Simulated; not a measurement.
# Au2TiIn, HSE06: a self-consistent calculation at fixed positions

Program: an electronic-structure code (development build), plane waves with its own PAW datasets. The cell is a known structure type with other elements put in, then strained and with its atoms displaced. It was generated, and needn't be a real material.

## Input

Lengths are in Å, energies in eV and positions fractional. Keys for the starting density, mixing and convergence are left out.

```yaml
crystal:
  lattice:
    - [-0.08574, 3.273293, 3.237826]
    - [3.282983, -0.029596, 3.181683]
    - [3.268547, 3.202714, -0.01516]
  atoms:
    - { symbol: Au, position: [0.26614, 0.27986, 0.194418], spin: 0.0 }
    - { symbol: Au, position: [0.772148, 0.722028, 0.772889], spin: 0.0 }
    - { symbol: Ti, position: [0.540509, 0.457961, 0.50172], spin: 1.0 }
    - { symbol: In, position: [0.019375, 0.956724, 0.005462], spin: 0.0 }
kpoints:
  mp_grid: { grid: [3, 3, 3], shift: [0, 0, 0] }
magnetization:
  spin_polarized: true
scf:
  occupations: { method: fermi_dirac }
hamiltonian:
  pseudopotentials: { kind: paw }
  xc: hse06
basis:
  ecutwfc: 420
```

## Result

The hybrid ran on the mesh above. Its free energy and density were then corrected to a 5×5×5 mesh, by adding the change that a PBE run showed between the two meshes.

- Free energy: -34406.1013 eV per cell, -8601.5253 eV per atom (its zero depends on the PAW datasets)
- Valence electrons: 63
- k-points at the start of the run: 14
- Spin: collinear
- Total spin moment of the cell: about 0.3 μB

Electrons near each atom are the smooth valence density's integral over a sphere (radii in Å: Au 1.40, Ti 1.40, In 1.40). The spheres may overlap, only waves up to 11 Å⁻¹ are summed, and the values aren't ionic charges. The spin moments are the program's own, from other spheres that don't overlap.

| Atom | Electrons | Spin moment, μB |
|---|---|---|
| Au 1 | 18.09 | 0.00 |
| Au 2 | 18.07 | 0.01 |
| Ti 3 | 10.76 | 0.20 |
| In 4 | 11.68 | 0.00 |

Long-wave Fourier components of the smooth valence density, as its integral over the cell times exp(-iG·r), in electrons:

| h k l | d, Å | Re | Im |
|---|---|---|---|
| 1 0 0 | 3.848 | 1.28 | 1.01 |
| 0 1 0 | 3.760 | -4.50 | 0.23 |
| 0 0 1 | 3.740 | 7.22 | 0.49 |
| 1 1 1 | 3.717 | -1.83 | 1.09 |
| 0 1 1 | 3.317 | -9.79 | 1.46 |
| 1 0 1 | 3.252 | -8.85 | -2.88 |
| 1 1 0 | 3.217 | -8.86 | 4.39 |
| 1 -1 0 | 2.358 | 28.0 | -7.12 |
| 1 0 -1 | 2.334 | 28.2 | -5.71 |
| 2 1 1 | 2.301 | 28.3 | -3.94 |
| 1 1 2 | 2.288 | 27.5 | 1.69 |
| 1 2 1 | 2.285 | 27.8 | 3.07 |
| 0 1 -1 | 2.273 | 26.1 | 1.50 |
| 1 -1 -1 | 2.022 | 0.95 | 0.53 |

This state isn't known to be the ground state.
